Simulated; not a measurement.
# Rb4Fe2Na2O8, a composed functional: a self-consistent calculation at fixed positions

Program: an electronic-structure code (development build), plane waves with its own PAW datasets. The cell is a known structure type with other elements put in, then strained and with its atoms displaced. It was generated, and needn't be a real material.

## Input

Lengths are in Å, energies in eV and positions fractional. Keys for the starting density, mixing and convergence are left out.

```yaml
crystal:
  lattice:
    - [5.806237, -0.001773, 0.013628]
    - [-0.001795, 5.930918, 0.01987]
    - [-0.28435, 0.02648, 8.126047]
  atoms:
    - { symbol: Rb, position: [0.283879, 0.259158, 0.510568] }
    - { symbol: Rb, position: [0.697424, 0.74538, 0.498788] }
    - { symbol: Rb, position: [0.855094, 0.250029, 0.822635] }
    - { symbol: Rb, position: [0.132028, 0.77189, 0.174785] }
    - { symbol: Fe, position: [0.765759, 0.235995, 0.256295] }
    - { symbol: Fe, position: [0.207794, 0.750884, 0.738052] }
    - { symbol: Na, position: [0.349169, 0.235837, 0.030604] }
    - { symbol: Na, position: [0.620762, 0.760287, 0.96933] }
    - { symbol: O, position: [0.796681, 0.266079, 0.468423] }
    - { symbol: O, position: [0.207723, 0.770427, 0.533031] }
    - { symbol: O, position: [0.049178, 0.239973, 0.190177] }
    - { symbol: O, position: [0.914895, 0.729694, 0.809463] }
    - { symbol: O, position: [0.642704, 0.01597, 0.172467] }
    - { symbol: O, position: [0.367242, 0.545159, 0.825168] }
    - { symbol: O, position: [0.372866, 0.961122, 0.804093] }
    - { symbol: O, position: [0.63861, 0.478828, 0.183813] }
kpoints:
  mp_grid: { grid: [3, 3, 3], shift: [0.0, 0.0, 0.5] }
magnetization:
  spin_polarized: false
scf:
  occupations: { method: fermi_dirac, width: 0.1453 }
  lower_state_search: "off"
hamiltonian:
  pseudopotentials: { kind: paw }
  xc:
    exchange: { pbe: { weight: 1.0, kappa: 0.56, mu: 0.1029 } }
    correlation: pbe
basis:
  ecutwfc: 420
```

## Result

- Free energy: -29054.4438 eV per cell, -1815.9027 eV per atom (its zero depends on the PAW datasets)
- Energy extrapolated to zero smearing: -29054.1031 eV per cell
- Valence electrons: 134
- k-points at the start of the run: 14
- Spin: not polarised

Electrons near each atom are the smooth valence density's integral over a sphere (radii in Å: Rb 1.40, Fe 1.40, Na 1.40, O 0.95). The spheres may overlap, only waves up to 11 Å⁻¹ are summed, and the values aren't ionic charges.

| Atom | Electrons |
|---|---|
| Rb 1 | 7.47 |
| Rb 2 | 7.48 |
| Rb 3 | 7.46 |
| Rb 4 | 7.45 |
| Fe 5 | 18.23 |
| Fe 6 | 18.32 |
| Na 7 | 8.40 |
| Na 8 | 8.59 |
| O 9 | 5.57 |
| O 10 | 5.62 |
| O 11 | 5.59 |
| O 12 | 5.55 |
| O 13 | 5.69 |
| O 14 | 5.64 |
| O 15 | 5.66 |
| O 16 | 5.59 |

Long-wave Fourier components of the smooth valence density, as its integral over the cell times exp(-iG·r), in electrons:

| h k l | d, Å | Re | Im |
|---|---|---|---|
| 0 0 1 | 8.127 | 8.69 | 0.77 |
| 0 1 0 | 5.931 | 2.74 | 1.63 |
| 1 0 0 | 5.803 | -1.62 | 1.27 |
| 0 1 1 | 4.806 | -32.9 | -1.95 |
| 1 0 -1 | 4.797 | -37.5 | 0.29 |
| 0 1 -1 | 4.776 | 35.9 | 2.37 |
| 1 0 1 | 4.651 | 20.4 | 1.21 |
| 1 -1 0 | 4.149 | -20.7 | 0.08 |
| 1 1 0 | 4.147 | 20.2 | -2.04 |
| 0 0 2 | 4.063 | -18.9 | -2.43 |
| 1 -1 -1 | 3.737 | 3.17 | 3.54 |
| 1 1 -1 | 3.722 | -5.89 | 2.09 |
| 1 1 1 | 3.666 | -11.4 | -1.74 |
| 1 -1 1 | 3.654 | 11.9 | 0.35 |

This state isn't known to be the ground state.
